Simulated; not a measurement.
# SeCo, r2SCAN: a self-consistent calculation at fixed positions

Program: an electronic-structure code (development build), plane waves with its own PAW datasets. The cell is a known structure type with other elements put in, at an estimated volume. It was generated, and needn't be a real material.

## Input

Lengths are in Å, energies in eV and positions fractional. Keys for the starting density, mixing and convergence are left out.

```yaml
crystal:
  lattice:
    - [0.0, 2.683152, 2.683152]
    - [2.683152, 0.0, 2.683152]
    - [2.683152, 2.683152, 0.0]
  atoms:
    - { symbol: Se, position: [0.5, 0.5, 0.5] }
    - { symbol: Co, position: [0.0, 0.0, 0.0] }
kpoints:
  mp_grid: { grid: [6, 6, 6], shift: [0.0, 0.0, 0.0] }
magnetization:
  spin_polarized: false
scf:
  occupations: { method: cold, width: 0.0152 }
  lower_state_search: "off"
hamiltonian:
  pseudopotentials: { kind: paw }
  xc: r2scan
basis:
  ecutwfc: 500
```

## Result

- Free energy: -10608.7650 eV per cell, -5304.3825 eV per atom (its zero depends on the PAW datasets)
- Energy extrapolated to zero smearing: -10608.7651 eV per cell
- Valence electrons: 33
- k-points at the start of the run: 16
- Spin: not polarised

Electrons near each atom are the smooth valence density's integral over a sphere (radii in Å: Se 1.40, Co 1.39). The spheres may overlap, only waves up to 11 Å⁻¹ are summed, and the values aren't ionic charges.

| Atom | Electrons |
|---|---|
| Se 1 | 15.06 |
| Co 2 | 16.21 |

Long-wave Fourier components of the smooth valence density, as the integral over the cell of the density times exp(-iG·r), in electrons:

| h k l | d, Å | Re | Im |
|---|---|---|---|
| 0 0 1 | 3.098 | 1.67 | 0.00 |
| 0 1 0 | 3.098 | 1.67 | 0.00 |
| 1 0 0 | 3.098 | 1.67 | 0.00 |
| 1 1 1 | 3.098 | 1.67 | 0.00 |
| 0 1 1 | 2.683 | 21.8 | 0.00 |
| 1 0 1 | 2.683 | 21.8 | 0.00 |
| 1 1 0 | 2.683 | 21.8 | 0.00 |
| 0 1 -1 | 1.897 | 16.6 | 0.00 |
| 1 0 -1 | 1.897 | 16.6 | 0.00 |
| 1 1 2 | 1.897 | 16.6 | 0.00 |
| 1 -1 0 | 1.897 | 16.6 | 0.00 |
| 1 2 1 | 1.897 | 16.6 | 0.00 |
| 2 1 1 | 1.897 | 16.6 | 0.00 |
| 0 1 2 | 1.618 | 1.69 | 0.00 |

This state isn't known to be the ground state. Spin polarisation was switched off, and a magnetic state may lie much lower.
